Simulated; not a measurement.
# BaTa, a composed functional: a self-consistent calculation at fixed positions

Program: an electronic-structure code (development build), plane waves with its own PAW datasets. The cell is a known structure type with other elements put in, at an estimated volume. It was generated, and needn't be a real material.

## Input

Lengths are in Å, energies in eV and positions fractional. Keys for the starting density, mixing and convergence are left out.

```yaml
crystal:
  lattice:
    - [0.0, 3.08817, 3.08817]
    - [3.08817, 0.0, 3.08817]
    - [3.08817, 3.08817, 0.0]
  atoms:
    - { symbol: Ba, position: [0.0, 0.0, 0.0] }
    - { symbol: Ta, position: [0.5, 0.5, 0.5] }
kpoints:
  mp_grid: { grid: [5, 5, 5], shift: [0.0, 0.0, 0.0] }
magnetization:
  spin_polarized: false
scf:
  occupations: { method: fermi_dirac }
  lower_state_search: "off"
hamiltonian:
  pseudopotentials: { kind: paw }
  xc: { exchange: pbe, correlation: pbe }
basis:
  ecutwfc: 420
```

## Result

- Free energy: -15876.9754 eV per cell, -7938.4877 eV per atom (its zero depends on the PAW datasets)
- Energy extrapolated to zero smearing: -15876.9217 eV per cell
- Valence electrons: 23
- k-points at the start of the run: 10
- Spin: not polarised

Electrons near each atom are the smooth valence density's integral over a sphere (radii in Å: Ba 1.40, Ta 1.40). The spheres may overlap, only waves up to 11 Å⁻¹ are summed, and the values aren't ionic charges.

| Atom | Electrons |
|---|---|
| Ba 1 | 7.65 |
| Ta 2 | 11.03 |

Long-wave Fourier components of the smooth valence density, as its integral over the cell times exp(-iG·r), in electrons:

| h k l | d, Å | Re | Im |
|---|---|---|---|
| 0 0 1 | 3.566 | -3.24 | 0.00 |
| 0 1 0 | 3.566 | -3.24 | 0.00 |
| 1 0 0 | 3.566 | -3.24 | 0.00 |
| 1 1 1 | 3.566 | -3.24 | 0.00 |
| 0 1 1 | 3.088 | 10.2 | 0.00 |
| 1 0 1 | 3.088 | 10.2 | 0.00 |
| 1 1 0 | 3.088 | 10.2 | 0.00 |
| 0 1 -1 | 2.184 | 5.53 | 0.00 |
| 1 0 -1 | 2.184 | 5.53 | 0.00 |
| 1 1 2 | 2.184 | 5.53 | 0.00 |
| 1 2 1 | 2.184 | 5.53 | 0.00 |
| 1 -1 0 | 2.184 | 5.53 | 0.00 |
| 2 1 1 | 2.184 | 5.53 | 0.00 |
| 1 1 -1 | 1.862 | -2.43 | 0.00 |

This state isn't known to be the ground state.
